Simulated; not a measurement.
# O6Ta, a composed functional: a self-consistent calculation at fixed positions

Program: an electronic-structure code (development build), plane waves with its own PAW datasets. The system is an isolated atom, molecule or cluster in a periodic box.

## Input

Lengths are in Å, energies in eV and positions fractional. Keys for the starting density, mixing and convergence are left out.

```yaml
crystal:
  lattice:
    - [14.38596, 0.0, 0.0]
    - [0.0, 14.382759, 0.0]
    - [0.0, 0.0, 15.392494]
  atoms:
    - { symbol: O, position: [0.406036425, 0.413595232, 0.45216492] }
    - { symbol: O, position: [0.470784726, 0.465794105, 0.621923691] }
    - { symbol: O, position: [0.59547103, 0.404618973, 0.497547663] }
    - { symbol: O, position: [0.592994652, 0.59179442, 0.546344262] }
    - { symbol: O, position: [0.531764335, 0.543239288, 0.378076309] }
    - { symbol: O, position: [0.40452897, 0.595381027, 0.495289911] }
    - { symbol: Ta, position: [0.500431778, 0.501343833, 0.498469505] }
kpoints:
  mp_grid: { grid: [1, 1, 1], shift: [0.0, 0.0, 0.0] }
magnetization:
  spin_polarized: false
scf:
  occupations: { method: fermi_dirac, width: 0.0235 }
  lower_state_search: "off"
hamiltonian:
  pseudopotentials: { kind: paw }
  xc: { exchange: { rpbe: 0.39, b88: 0.61 }, correlation: lyp }
total_charge: 1
basis:
  ecutwfc: 420
```

## Result

- Free energy: -13337.2941 eV per cell, -1905.3277 eV per atom (its zero depends on the PAW datasets)
- Energy extrapolated to zero smearing: -13337.2498 eV per cell
- Valence electrons: 48
- k-points at the start of the run: 1
- Spin: not polarised

Electrons near each atom are the smooth valence density's integral over a sphere (radii in Å: O 0.95, Ta 1.40). The spheres may overlap, only waves up to 11 Å⁻¹ are summed, and the values aren't ionic charges.

| Atom | Electrons |
|---|---|
| O 1 | 5.23 |
| O 2 | 5.21 |
| O 3 | 5.26 |
| O 4 | 5.22 |
| O 5 | 5.22 |
| O 6 | 5.27 |
| Ta 7 | 11.91 |

Long-wave Fourier components of the smooth valence density, as its integral over the cell times exp(-iG·r), in electrons:

| h k l | d, Å | Re | Im |
|---|---|---|---|
| 0 0 1 | 15.393 | -43.4 | -0.43 |
| 1 0 0 | 14.386 | -42.8 | 0.09 |
| 0 1 0 | 14.383 | -42.9 | 0.59 |
| 1 0 1 | 10.510 | 38.1 | 0.28 |
| 1 0 -1 | 10.510 | 38.9 | -0.43 |
| 0 1 1 | 10.509 | 38.7 | -0.15 |
| 0 1 -1 | 10.509 | 38.3 | -0.84 |
| 1 1 0 | 10.171 | 38.2 | -0.57 |
| 1 -1 0 | 10.171 | 38.7 | 0.53 |
| 1 1 1 | 8.486 | -34.8 | 0.16 |
| 1 1 -1 | 8.486 | -34.2 | 0.78 |
| 1 -1 1 | 8.486 | -33.8 | -0.69 |
| 1 -1 -1 | 8.486 | -35.0 | -0.20 |
| 0 0 2 | 7.696 | 32.0 | 0.81 |

This state isn't known to be the ground state.
